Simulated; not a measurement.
# SbIr, r2SCANh: a self-consistent calculation at fixed positions

Program: an electronic-structure code (development build), plane waves with its own PAW datasets. The cell is a known structure type with other elements put in, at an estimated volume. It was generated, and needn't be a real material.

## Input

Lengths are in Å, energies in eV and positions fractional. Keys for the starting density, mixing and convergence are left out.

```yaml
crystal:
  lattice:
    - [0.0, 2.822313, 2.822313]
    - [2.822313, 0.0, 2.822313]
    - [2.822313, 2.822313, 0.0]
  atoms:
    - { symbol: Sb, position: [0.0, 0.0, 0.0] }
    - { symbol: Ir, position: [0.5, 0.5, 0.5], spin: 1.0 }
kpoints:
  mp_grid: { grid: [6, 6, 6], shift: [0, 0, 0] }
magnetization:
  spin_polarized: true
scf:
  occupations: { method: cold, width: 0.2839 }
hamiltonian:
  pseudopotentials: { kind: paw }
  xc: r2scanh
basis:
  ecutwfc: 500
```

## Result

- Free energy: -18445.5623 eV per cell, -9222.7811 eV per atom (its zero depends on the PAW datasets)
- Energy extrapolated to zero smearing: -18445.5664 eV per cell
- Valence electrons: 32
- k-points at the start of the run: 16
- Spin: collinear, with every site's spin moment under 0.01 μB

Electrons near each atom are the smooth valence density's integral over a sphere (radii in Å: Sb 1.40, Ir 1.40). The spheres may overlap, only waves up to 11 Å⁻¹ are summed, and the values aren't ionic charges.

| Atom | Electrons |
|---|---|
| Sb 1 | 13.01 |
| Ir 2 | 15.89 |

Long-wave Fourier components of the smooth valence density, as the integral over the cell of the density times exp(-iG·r), in electrons:

| h k l | d, Å | Re | Im |
|---|---|---|---|
| 0 0 1 | 3.259 | -1.40 | 0.00 |
| 0 1 0 | 3.259 | -1.40 | 0.00 |
| 1 0 0 | 3.259 | -1.40 | 0.00 |
| 1 1 1 | 3.259 | -1.40 | 0.00 |
| 0 1 1 | 2.822 | 17.7 | 0.00 |
| 1 0 1 | 2.822 | 17.7 | 0.00 |
| 1 1 0 | 2.822 | 17.7 | 0.00 |
| 0 1 -1 | 1.996 | 11.5 | 0.00 |
| 1 0 -1 | 1.996 | 11.5 | 0.00 |
| 1 1 2 | 1.996 | 11.5 | 0.00 |
| 1 2 1 | 1.996 | 11.5 | 0.00 |
| 1 -1 0 | 1.996 | 11.5 | 0.00 |
| 2 1 1 | 1.996 | 11.5 | 0.00 |
| 0 1 2 | 1.702 | 0.73 | 0.00 |

This state isn't known to be the ground state.
